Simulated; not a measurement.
# Na4S6, PBE: a self-consistent calculation at fixed positions

Program: an electronic-structure code (development build), plane waves with its own PAW datasets. The cell is a known structure type with other elements put in, then strained and with its atoms displaced. It was generated, and needn't be a real material.

## Input

Lengths are in Å, energies in eV and positions fractional. Keys for the starting density, mixing and convergence are left out.

```yaml
crystal:
  lattice:
    - [6.341034, 0.10159, 0.01706]
    - [-3.082538, 5.823482, -0.065191]
    - [-3.125962, 1.848894, 5.793529]
  atoms:
    - { symbol: Na, position: [0.379403, 0.653355, 0.095893] }
    - { symbol: Na, position: [0.190412, 0.834261, 0.473237] }
    - { symbol: Na, position: [0.660397, 0.319857, 0.963656] }
    - { symbol: Na, position: [0.864023, 0.148053, 0.611956] }
    - { symbol: S, position: [0.553121, 0.757717, 0.733587] }
    - { symbol: S, position: [0.243062, 0.055214, 0.758572] }
    - { symbol: S, position: [0.924668, 0.42702, 0.751849] }
    - { symbol: S, position: [0.469514, 0.270534, 0.235244] }
    - { symbol: S, position: [0.754146, 0.967017, 0.259107] }
    - { symbol: S, position: [0.028123, 0.556637, 0.218671] }
kpoints:
  mp_grid: { grid: [4, 3, 3], shift: [0.0, 0.5, 0.5] }
magnetization:
  spin_polarized: false
scf:
  occupations: { method: gaussian, width: 0.0677 }
  lower_state_search: "off"
hamiltonian:
  pseudopotentials: { kind: paw }
  xc: pbe
basis:
  ecutwfc: 420
```

## Result

- Free energy: -11353.0888 eV per cell, -1135.3089 eV per atom (its zero depends on the PAW datasets)
- Energy extrapolated to zero smearing: -11353.0650 eV per cell
- Valence electrons: 72
- k-points at the start of the run: 19
- Spin: not polarised

Electrons near each atom are the smooth valence density's integral over a sphere (radii in Å: Na 1.40, S 1.32). The spheres may overlap, only waves up to 11 Å⁻¹ are summed, and the values aren't ionic charges.

| Atom | Electrons |
|---|---|
| Na 1 | 8.55 |
| Na 2 | 8.57 |
| Na 3 | 8.79 |
| Na 4 | 8.75 |
| S 5 | 5.03 |
| S 6 | 5.00 |
| S 7 | 5.05 |
| S 8 | 4.98 |
| S 9 | 4.99 |
| S 10 | 4.98 |

Long-wave Fourier components of the smooth valence density, as its integral over the cell times exp(-iG·r), in electrons:

| h k l | d, Å | Re | Im |
|---|---|---|---|
| 0 0 1 | 5.820 | 1.35 | 1.32 |
| 0 1 0 | 5.599 | 0.87 | -1.24 |
| 1 0 0 | 5.370 | -1.81 | 1.83 |
| 1 -1 -1 | 5.230 | 0.92 | -1.14 |
| 0 1 1 | 4.828 | -7.68 | 0.61 |
| 1 0 -1 | 4.754 | -8.56 | -1.13 |
| 1 -1 0 | 4.688 | -15.0 | 2.03 |
| 0 1 -1 | 3.537 | -21.0 | -8.01 |
| 1 0 1 | 3.447 | -19.1 | 8.20 |
| 1 -1 -2 | 3.397 | -23.2 | -6.88 |
| 1 1 0 | 3.378 | 20.2 | -2.76 |
| 1 -2 -1 | 3.285 | 17.4 | -2.59 |
| 2 -1 -1 | 3.169 | 17.6 | -3.53 |
| 1 0 -2 | 2.977 | -2.02 | -2.21 |

This state isn't known to be the ground state.
